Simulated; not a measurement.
# O8Re2Nb2, PBE: a self-consistent calculation at fixed positions

Program: an electronic-structure code (development build), plane waves with its own PAW datasets. The cell is a known structure type with other elements put in, then strained and with its atoms displaced. It was generated, and needn't be a real material.

## Input

Lengths are in Å, energies in eV and positions fractional. Keys for the starting density, mixing and convergence are left out.

```yaml
crystal:
  lattice:
    - [3.548055, -0.00862, -0.003402]
    - [1.790771, -6.775855, -0.014123]
    - [0.004905, -0.009219, -5.111476]
  atoms:
    - { symbol: O, position: [0.186443, 0.623981, 0.510453] }
    - { symbol: O, position: [0.811867, 0.377755, 0.003393] }
    - { symbol: O, position: [0.803639, 0.373504, 0.480393] }
    - { symbol: O, position: [0.177833, 0.622195, 0.993661] }
    - { symbol: Re, position: [0.093402, 0.831807, 0.740668] }
    - { symbol: Re, position: [0.915442, 0.155106, 0.253561] }
    - { symbol: Nb, position: [0.317253, 0.374934, 0.760285] }
    - { symbol: Nb, position: [0.702762, 0.623935, 0.24308] }
    - { symbol: O, position: [0.591555, 0.812949, 0.75616] }
    - { symbol: O, position: [0.415212, 0.178915, 0.250668] }
    - { symbol: O, position: [0.009041, 0.996086, 0.98091] }
    - { symbol: O, position: [0.013441, 0.002934, 0.504365] }
kpoints:
  mp_grid: { grid: [5, 3, 4], shift: [0.0, 0.5, 0.5] }
magnetization:
  spin_polarized: false
scf:
  occupations: { method: fermi_dirac }
  lower_state_search: "off"
hamiltonian:
  pseudopotentials: { kind: paw }
  xc: pbe
basis:
  ecutwfc: 420
```

## Result

- Free energy: -35371.5787 eV per cell, -2947.6316 eV per atom (its zero depends on the PAW datasets)
- Energy extrapolated to zero smearing: -35371.4049 eV per cell
- Valence electrons: 104
- k-points at the start of the run: 30
- Spin: not polarised

Electrons near each atom are the smooth valence density's integral over a sphere (radii in Å: O 0.95, Re 1.40, Nb 1.40). The spheres may overlap, only waves up to 11 Å⁻¹ are summed, and the values aren't ionic charges.

| Atom | Electrons |
|---|---|
| O 1 | 5.92 |
| O 2 | 5.87 |
| O 3 | 5.88 |
| O 4 | 5.91 |
| Re 5 | 17.02 |
| Re 6 | 16.59 |
| Nb 7 | 11.49 |
| Nb 8 | 11.51 |
| O 9 | 6.07 |
| O 10 | 6.06 |
| O 11 | 6.19 |
| O 12 | 6.32 |

Long-wave Fourier components of the smooth valence density, as its integral over the cell times exp(-iG·r), in electrons:

| h k l | d, Å | Re | Im |
|---|---|---|---|
| 0 1 0 | 6.771 | -2.38 | 0.59 |
| 0 0 1 | 5.111 | 0.35 | 0.54 |
| 0 1 1 | 4.087 | -16.9 | -0.07 |
| 0 1 -1 | 4.072 | 14.4 | 0.03 |
| 1 1 0 | 3.436 | 19.1 | 0.17 |
| 1 0 0 | 3.428 | 19.1 | -0.37 |
| 0 2 0 | 3.386 | -4.31 | -0.90 |
| 1 1 1 | 2.855 | -16.0 | 1.29 |
| 1 0 1 | 2.848 | 16.0 | 0.03 |
| 1 1 -1 | 2.848 | 12.9 | -1.01 |
| 1 0 -1 | 2.846 | -17.0 | 0.58 |
| 0 2 1 | 2.827 | -31.2 | -0.49 |
| 0 2 -1 | 2.818 | 32.1 | 1.32 |
| 1 2 0 | 2.796 | 7.45 | -1.69 |

This state isn't known to be the ground state.
